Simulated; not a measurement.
# AlPO4, a composed functional: a self-consistent calculation at fixed positions

Program: an electronic-structure code (development build), plane waves with its own PAW datasets. The cell matches entry 1544552 of the Crystallography Open Database, at 0.988 times its volume per atom.

## Input

Lengths are in Å, energies in eV and positions fractional. Keys for the starting density, mixing and convergence are left out.

```yaml
crystal:
  lattice:
    - [3.82246336, 0.0, 0.0]
    - [0.0, 2.49585544, 0.0]
    - [0.18234883, 0.0, 4.01552863]
  atoms:
    - { symbol: Al, position: [0.0, 0.0, 0.0] }
    - { symbol: P, position: [0.5, 0.5, 0.5] }
    - { symbol: O, position: [0.69, 0.0, 0.33] }
    - { symbol: O, position: [0.31, 0.0, 0.67] }
    - { symbol: O, position: [0.774, 0.5, 0.814] }
    - { symbol: O, position: [0.226, 0.5, 0.186] }
kpoints:
  mp_grid: { grid: [5, 7, 5], shift: [0.0, 0.0, 0.5] }
magnetization:
  spin_polarized: false
scf:
  occupations: { method: gaussian, width: 0.0569 }
  lower_state_search: "off"
hamiltonian:
  pseudopotentials: { kind: paw }
  xc:
    exchange: { pbe: { weight: 1.0, kappa: 0.671, mu: 0.17 } }
    correlation: pbe
basis:
  ecutwfc: 420
```

## Result

- Free energy: -3528.0752 eV per cell, -588.0125 eV per atom (its zero depends on the PAW datasets)
- Energy extrapolated to zero smearing: -3528.0752 eV per cell
- Valence electrons: 32
- k-points at the start of the run: 52
- Spin: not polarised

Electrons near each atom are the smooth valence density's integral over a sphere (radii in Å: Al 1.40, P 1.39, O 0.95). The spheres may overlap, only waves up to 11 Å⁻¹ are summed, and the values aren't ionic charges.

| Atom | Electrons |
|---|---|
| Al 1 | 6.96 |
| P 2 | 10.98 |
| O 3 | 6.30 |
| O 4 | 6.30 |
| O 5 | 6.15 |
| O 6 | 6.15 |

Long-wave Fourier components of the smooth valence density, as its integral over the cell times exp(-iG·r), in electrons:

| h k l | d, Å | Re | Im |
|---|---|---|---|
| 0 0 1 | 4.016 | -2.19 | 0.00 |
| 1 0 0 | 3.818 | -3.44 | 0.00 |
| 1 0 1 | 2.832 | 2.80 | 0.00 |
| 1 0 -1 | 2.707 | 4.44 | 0.00 |
| 0 1 0 | 2.496 | -0.70 | 0.00 |
| 0 1 1 | 2.120 | -5.41 | 0.00 |
| 0 1 -1 | 2.120 | -5.41 | 0.00 |
| 1 1 0 | 2.089 | -3.00 | 0.00 |
| 1 -1 0 | 2.089 | -3.00 | 0.00 |
| 0 0 2 | 2.008 | -7.33 | 0.00 |
| 2 0 0 | 1.909 | -9.60 | 0.00 |
| 1 1 1 | 1.873 | 10.3 | 0.00 |
| 1 -1 1 | 1.873 | 10.3 | 0.00 |
| 1 1 -1 | 1.835 | -9.21 | 0.00 |

This state isn't known to be the ground state.
